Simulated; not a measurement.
# Ga2O6La2, PBEsol with spin-orbit coupling: a self-consistent calculation at fixed positions

Program: an electronic-structure code (development build), plane waves with its own PAW datasets. The cell is strained, with displaced atoms. It was generated, and needn't be a real material.

## Input

Lengths are in Å, energies in eV and positions fractional. Keys for the starting density, mixing and convergence are left out.

```yaml
crystal:
  lattice:
    - [2.824973, 1.662814, 4.526183]
    - [-2.852688, 1.658951, 4.544718]
    - [-0.017203, -3.211347, 4.495995]
  atoms:
    - { symbol: Ga, position: [0.007212, 0.009623, 0.98485] }
    - { symbol: Ga, position: [0.512211, 0.494932, 0.488167] }
    - { symbol: O, position: [0.803554, 0.697419, 0.248902] }
    - { symbol: O, position: [0.248195, 0.816261, 0.690003] }
    - { symbol: O, position: [0.69892, 0.26123, 0.782763] }
    - { symbol: O, position: [0.189654, 0.311305, 0.743137] }
    - { symbol: O, position: [0.753654, 0.208076, 0.298977] }
    - { symbol: O, position: [0.305676, 0.748933, 0.178485] }
    - { symbol: La, position: [0.260676, 0.241015, 0.261663] }
    - { symbol: La, position: [0.752229, 0.751046, 0.753394] }
kpoints:
  mp_grid: { grid: [4, 4, 4], shift: [0.0, 0.0, 0.0] }
magnetization:
  noncollinear: true
  spin_orbit: true
scf:
  occupations: { method: cold, width: 0.1025 }
hamiltonian:
  pseudopotentials: { kind: paw_fr }
  xc: pbesol
basis:
  ecutwfc: 420
```

## Result

- Free energy: -23196.3329 eV per cell, -2319.6333 eV per atom (its zero depends on the PAW datasets)
- Energy extrapolated to zero smearing: -23196.3329 eV per cell
- Valence electrons: 84
- k-points at the start of the run: 36
- Spin: spinor wavefunctions, with every site's spin moment under 0.01 μB

Electrons near each atom are the smooth valence density's integral over a sphere (radii in Å: Ga 1.40, O 0.95, La 1.40). The spheres may overlap, only waves up to 11 Å⁻¹ are summed, and the values aren't ionic charges.

| Atom | Electrons |
|---|---|
| Ga 1 | 12.77 |
| Ga 2 | 12.85 |
| O 3 | 5.65 |
| O 4 | 5.68 |
| O 5 | 5.68 |
| O 6 | 5.68 |
| O 7 | 5.68 |
| O 8 | 5.68 |
| La 9 | 8.10 |
| La 10 | 8.09 |

Long-wave Fourier components of the smooth valence density, as the integral over the cell of the density times exp(-iG·r), in electrons:

| h k l | d, Å | Re | Im |
|---|---|---|---|
| 0 1 0 | 4.631 | -0.20 | -1.13 |
| 1 0 0 | 4.619 | 0.08 | 0.49 |
| 0 0 1 | 4.561 | -0.74 | 0.53 |
| 1 1 1 | 4.522 | 0.61 | -0.39 |
| 1 1 0 | 3.988 | 17.9 | -2.56 |
| 0 1 1 | 3.972 | 17.6 | 2.99 |
| 1 0 1 | 3.947 | 17.7 | 1.13 |
| 1 -1 0 | 2.839 | 14.9 | -1.69 |
| 1 0 -1 | 2.821 | 14.7 | -3.05 |
| 0 1 -1 | 2.817 | 14.8 | -0.25 |
| 1 2 1 | 2.807 | 16.8 | 1.11 |
| 2 1 1 | 2.793 | 16.7 | -2.91 |
| 1 1 2 | 2.762 | 16.7 | -0.23 |
| 1 -1 -1 | 2.414 | 0.16 | 1.43 |

This state isn't known to be the ground state.
